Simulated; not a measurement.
# Au4I4, a composed functional: a self-consistent calculation at fixed positions

Program: an electronic-structure code (development build), plane waves with its own PAW datasets. The cell is strained, with displaced atoms. It was generated, and needn't be a real material.

## Input

Lengths are in Å, energies in eV and positions fractional. Keys for the starting density, mixing and convergence are left out.

```yaml
crystal:
  lattice:
    - [4.306031, -0.016844, -0.005739]
    - [-0.016844, 4.234815, 0.014588]
    - [-0.018113, 0.046045, 13.613673]
  atoms:
    - { symbol: Au, position: [0.007747, 0.000274, 0.999902] }
    - { symbol: Au, position: [0.491706, 0.983914, 0.498628] }
    - { symbol: Au, position: [0.506305, 0.518808, 0.001964] }
    - { symbol: Au, position: [0.988698, 0.528897, 0.494898] }
    - { symbol: I, position: [0.257224, 0.195231, 0.159644] }
    - { symbol: I, position: [0.263631, 0.262632, 0.652139] }
    - { symbol: I, position: [0.736713, 0.747582, 0.350787] }
    - { symbol: I, position: [0.743385, 0.743348, 0.840284] }
kpoints:
  mp_grid: { grid: [3, 3, 1], shift: [0, 0, 0] }
magnetization:
  spin_polarized: false
scf:
  occupations: { method: fermi_dirac, width: 0.0923 }
hamiltonian:
  pseudopotentials: { kind: paw }
  xc:
    exchange: pbe
    correlation: pbe
    exx: { coeff: 0.238, omega: 0.28 }
basis:
  ecutwfc: 420
```

## Result

The hybrid ran on the mesh above. Its free energy and density were then corrected to a 4×4×2 mesh, by adding the change that a PBE run showed between the two meshes.

- Free energy: -82677.8479 eV per cell, -10334.7310 eV per atom (its zero depends on the PAW datasets)
- Valence electrons: 144
- k-points at the start of the run: 5
- Spin: not polarised

Electrons near each atom are the smooth valence density's integral over a sphere (radii in Å: Au 1.40, I 1.40). The spheres may overlap, only waves up to 11 Å⁻¹ are summed, and the values aren't ionic charges.

| Atom | Electrons |
|---|---|
| Au 1 | 17.84 |
| Au 2 | 17.94 |
| Au 3 | 17.80 |
| Au 4 | 17.95 |
| I 5 | 15.11 |
| I 6 | 15.13 |
| I 7 | 15.28 |
| I 8 | 15.11 |

Long-wave Fourier components of the smooth valence density, as its integral over the cell times exp(-iG·r), in electrons:

| h k l | d, Å | Re | Im |
|---|---|---|---|
| 0 0 1 | 13.613 | -1.53 | -0.78 |
| 0 0 2 | 6.807 | 46.2 | 1.15 |
| 0 0 3 | 4.538 | -0.94 | -3.11 |
| 1 0 0 | 4.306 | -3.30 | 0.16 |
| 0 1 0 | 4.235 | 2.83 | 6.60 |
| 1 0 -1 | 4.109 | 1.48 | -0.44 |
| 1 0 1 | 4.102 | -0.14 | -0.76 |
| 0 1 1 | 4.051 | 2.51 | -6.31 |
| 0 1 -1 | 4.036 | 2.66 | 1.90 |
| 1 0 -2 | 3.643 | 44.2 | -0.49 |
| 1 0 2 | 3.635 | -42.2 | 1.57 |
| 0 1 2 | 3.607 | -43.2 | 1.91 |
| 0 1 -2 | 3.585 | 41.5 | 9.04 |
| 0 0 4 | 3.403 | 19.3 | 2.18 |

This state isn't known to be the ground state.
